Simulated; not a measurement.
# O4ZrGeLi2, PBE: a self-consistent calculation at fixed positions

Program: an electronic-structure code (development build), plane waves with its own PAW datasets. The cell is a known structure type with other elements put in, then strained and with its atoms displaced. It was generated, and needn't be a real material.

## Input

Lengths are in Å, energies in eV and positions fractional. Keys for the starting density, mixing and convergence are left out.

```yaml
crystal:
  lattice:
    - [-2.515672, 2.437824, 3.218967]
    - [2.502522, -2.46727, 3.231669]
    - [2.500703, 2.452301, -3.24192]
  atoms:
    - { symbol: O, position: [0.35804, 0.358592, 0.399805] }
    - { symbol: O, position: [0.67617, 0.015398, 0.937916] }
    - { symbol: O, position: [0.948975, 0.953283, 0.610631] }
    - { symbol: O, position: [0.045583, 0.670014, 0.981285] }
    - { symbol: Zr, position: [0.51458, 0.529346, 0.032863] }
    - { symbol: Ge, position: [0.991439, 0.972667, 0.967258] }
    - { symbol: Li, position: [0.765575, 0.255171, 0.502168] }
    - { symbol: Li, position: [0.242653, 0.736643, 0.45366] }
kpoints:
  mp_grid: { grid: [5, 5, 5], shift: [0.5, 0.0, 0.0] }
magnetization:
  spin_polarized: false
scf:
  occupations: { method: gaussian, width: 0.0345 }
  lower_state_search: "off"
hamiltonian:
  pseudopotentials: { kind: paw }
  xc: pbe
basis:
  ecutwfc: 420
```

## Result

- Free energy: -11156.6919 eV per cell, -1394.5865 eV per atom (its zero depends on the PAW datasets)
- Energy extrapolated to zero smearing: -11156.6909 eV per cell
- Valence electrons: 56
- k-points at the start of the run: 63
- Spin: not polarised

Electrons near each atom are the smooth valence density's integral over a sphere (radii in Å: O 0.95, Zr 1.40, Ge 1.40, Li 1.40). The spheres may overlap, only waves up to 11 Å⁻¹ are summed, and the values aren't ionic charges.

| Atom | Electrons |
|---|---|
| O 1 | 5.75 |
| O 2 | 6.08 |
| O 3 | 6.00 |
| O 4 | 6.07 |
| Zr 5 | 10.07 |
| Ge 6 | 17.96 |
| Li 7 | 3.96 |
| Li 8 | 4.25 |

Long-wave Fourier components of the smooth valence density, as its integral over the cell times exp(-iG·r), in electrons:

| h k l | d, Å | Re | Im |
|---|---|---|---|
| 1 0 -1 | 3.961 | 10.0 | -2.50 |
| 0 1 0 | 3.946 | 7.12 | 4.78 |
| 0 1 -1 | 3.914 | 7.55 | -1.14 |
| 1 0 0 | 3.880 | 7.73 | 2.04 |
| 1 -1 0 | 3.508 | 16.7 | 0.52 |
| 0 0 1 | 3.486 | 14.4 | 2.82 |
| 1 1 -1 | 3.225 | 9.01 | 0.87 |
| 1 -1 -1 | 2.502 | 6.15 | -0.77 |
| 1 -1 1 | 2.445 | 4.54 | -0.14 |
| 1 1 -2 | 2.379 | 18.9 | 10.8 |
| 0 2 -1 | 2.379 | 14.1 | -12.0 |
| 2 0 -1 | 2.370 | 13.2 | -12.8 |
| 1 1 0 | 2.356 | 15.8 | 13.7 |
| 1 -2 0 | 2.110 | 2.30 | 4.34 |

This state isn't known to be the ground state.
